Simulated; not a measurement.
# Cu4Ge6Lu5, a composed functional: a self-consistent calculation at fixed positions

Program: an electronic-structure code (development build), plane waves with its own PAW datasets. The cell is a crystal's, with a point defect. It was generated, and needn't be a real material.

## Input

Lengths are in Å, energies in eV and positions fractional. Keys for the starting density, mixing and convergence are left out.

```yaml
crystal:
  lattice:
    - [4.062087, 0.055165, 0.052803]
    - [1.958064, -5.300534, -0.03595]
    - [-0.187415, -0.167284, -14.236678]
  atoms:
    - { symbol: Cu, position: [0.733651, 0.577016, 0.914458] }
    - { symbol: Cu, position: [0.280413, 0.409593, 0.406383] }
    - { symbol: Cu, position: [0.24066, 0.410861, 0.08672] }
    - { symbol: Cu, position: [0.642045, 0.589719, 0.572081] }
    - { symbol: Ge, position: [0.089612, 0.765174, 0.962764] }
    - { symbol: Ge, position: [0.926213, 0.22169, 0.457196] }
    - { symbol: Ge, position: [0.821041, 0.28477, 0.047452] }
    - { symbol: Ge, position: [0.143713, 0.689214, 0.540624] }
    - { symbol: Lu, position: [0.410761, 0.133235, 0.906333] }
    - { symbol: Lu, position: [0.646498, 0.845228, 0.394073] }
    - { symbol: Lu, position: [0.449719, 0.123163, 0.618493] }
    - { symbol: Lu, position: [0.085521, 0.682542, 0.758834] }
    - { symbol: Lu, position: [0.825087, 0.272667, 0.247303] }
    - { symbol: Ge, position: [0.790664, 0.276884, 0.721483] }
    - { symbol: Ge, position: [0.144344, 0.710188, 0.240843] }
kpoints:
  mp_grid: { grid: [5, 4, 2], shift: [0.5, 0.5, 0.0] }
magnetization:
  spin_polarized: false
scf:
  occupations: { method: fermi_dirac }
  lower_state_search: "off"
hamiltonian:
  pseudopotentials: { kind: paw }
  xc:
    exchange: { pbe: { weight: 1.0, kappa: 0.568, mu: 0.1065 } }
    correlation: lda
basis:
  ecutwfc: 420
```

## Result

- Free energy: -125333.0412 eV per cell, -8355.5361 eV per atom (its zero depends on the PAW datasets)
- Energy extrapolated to zero smearing: -125332.9102 eV per cell
- Valence electrons: 285
- k-points at the start of the run: 20
- Spin: not polarised

Electrons near each atom are the smooth valence density's integral over a sphere (radii in Å: Cu 1.40, Ge 1.40, Lu 1.40). The spheres may overlap, only waves up to 11 Å⁻¹ are summed, and the values aren't ionic charges.

| Atom | Electrons |
|---|---|
| Cu 1 | 18.85 |
| Cu 2 | 18.85 |
| Cu 3 | 18.88 |
| Cu 4 | 19.22 |
| Ge 5 | 13.17 |
| Ge 6 | 13.23 |
| Ge 7 | 13.30 |
| Ge 8 | 13.68 |
| Lu 9 | 22.84 |
| Lu 10 | 22.88 |
| Lu 11 | 23.05 |
| Lu 12 | 22.81 |
| Lu 13 | 22.82 |
| Ge 14 | 13.20 |
| Ge 15 | 12.81 |

Long-wave Fourier components of the smooth valence density, as its integral over the cell times exp(-iG·r), in electrons:

| h k l | d, Å | Re | Im |
|---|---|---|---|
| 0 0 1 | 14.230 | -17.1 | 11.5 |
| 0 0 2 | 7.115 | 25.0 | 17.6 |
| 0 1 0 | 5.326 | -37.9 | -16.9 |
| 0 1 1 | 5.026 | -26.0 | -6.09 |
| 0 1 -1 | 4.951 | 8.67 | -19.8 |
| 0 0 3 | 4.743 | 14.7 | 17.7 |
| 0 1 2 | 4.311 | -27.3 | 12.5 |
| 0 1 -2 | 4.217 | 16.2 | -11.4 |
| 1 0 0 | 3.828 | 5.27 | 5.56 |
| 1 1 0 | 3.760 | -12.5 | 24.7 |
| 1 0 -1 | 3.727 | 13.9 | 5.01 |
| 1 0 1 | 3.667 | 22.5 | -23.9 |
| 1 1 -1 | 3.650 | 10.2 | 18.2 |
| 1 1 1 | 3.622 | -0.95 | -13.3 |

This state isn't known to be the ground state.
